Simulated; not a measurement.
# Pr2Fe2O2As2, PBE: a self-consistent calculation at fixed positions

Program: an electronic-structure code (development build), plane waves with its own PAW datasets. The cell is disordered. It was generated, and needn't be a real material.

## Input

Lengths are in Å, energies in eV and positions fractional. Keys for the starting density, mixing and convergence are left out.

```yaml
crystal:
  lattice:
    - [5.364403, -0.38913, -0.893421]
    - [-0.107486, 5.979521, 0.540274]
    - [-0.987974, 0.589598, 4.914902]
  atoms:
    - { symbol: Pr, position: [0.492198, 0.879493, 0.884964] }
    - { symbol: Pr, position: [0.98472, 0.235167, 0.746788] }
    - { symbol: Fe, position: [0.252153, 0.396938, 0.310215] }
    - { symbol: Fe, position: [0.742842, 0.419745, 0.107679] }
    - { symbol: O, position: [0.52132, 0.151912, 0.313545] }
    - { symbol: O, position: [0.2954, 0.918835, 0.269712] }
    - { symbol: As, position: [0.629864, 0.660181, 0.49499] }
    - { symbol: As, position: [0.051133, 0.696008, 0.439397] }
kpoints:
  mp_grid: { grid: [4, 3, 4], shift: [0.5, 0.5, 0.5] }
magnetization:
  spin_polarized: false
scf:
  occupations: { method: fermi_dirac }
  lower_state_search: "off"
hamiltonian:
  pseudopotentials: { kind: paw }
  xc: pbe
basis:
  ecutwfc: 420
```

## Result

- Free energy: -33672.2025 eV per cell, -4209.0253 eV per atom (its zero depends on the PAW datasets)
- Energy extrapolated to zero smearing: -33671.7248 eV per cell
- Valence electrons: 100
- k-points at the start of the run: 24
- Spin: not polarised

Electrons near each atom are the smooth valence density's integral over a sphere (radii in Å: Pr 1.40, Fe 1.40, O 0.95, As 1.40). The spheres may overlap, only waves up to 11 Å⁻¹ are summed, and the values aren't ionic charges.

| Atom | Electrons |
|---|---|
| Pr 1 | 10.46 |
| Pr 2 | 10.46 |
| Fe 3 | 15.52 |
| Fe 4 | 15.40 |
| O 5 | 5.47 |
| O 6 | 5.53 |
| As 7 | 14.20 |
| As 8 | 14.29 |

Long-wave Fourier components of the smooth valence density, as its integral over the cell times exp(-iG·r), in electrons:

| h k l | d, Å | Re | Im |
|---|---|---|---|
| 0 1 0 | 5.871 | -19.7 | 3.05 |
| 1 0 0 | 5.083 | -4.28 | 1.30 |
| 0 0 1 | 4.629 | -14.7 | -21.9 |
| 1 0 -1 | 4.235 | 3.11 | 4.78 |
| 0 1 1 | 4.010 | 3.29 | -0.87 |
| 1 -1 0 | 3.904 | -6.38 | -2.84 |
| 1 -1 -1 | 3.802 | 3.78 | -2.54 |
| 1 1 0 | 3.785 | -8.94 | -13.4 |
| 0 1 -1 | 3.349 | 10.5 | -29.8 |
| 1 1 -1 | 3.156 | -6.36 | -17.2 |
| 1 0 1 | 2.949 | -12.9 | 12.8 |
| 0 2 0 | 2.936 | -7.12 | 9.33 |
| 1 1 1 | 2.746 | 19.3 | -11.6 |
| 0 2 1 | 2.714 | 25.1 | 12.7 |

This state isn't known to be the ground state.
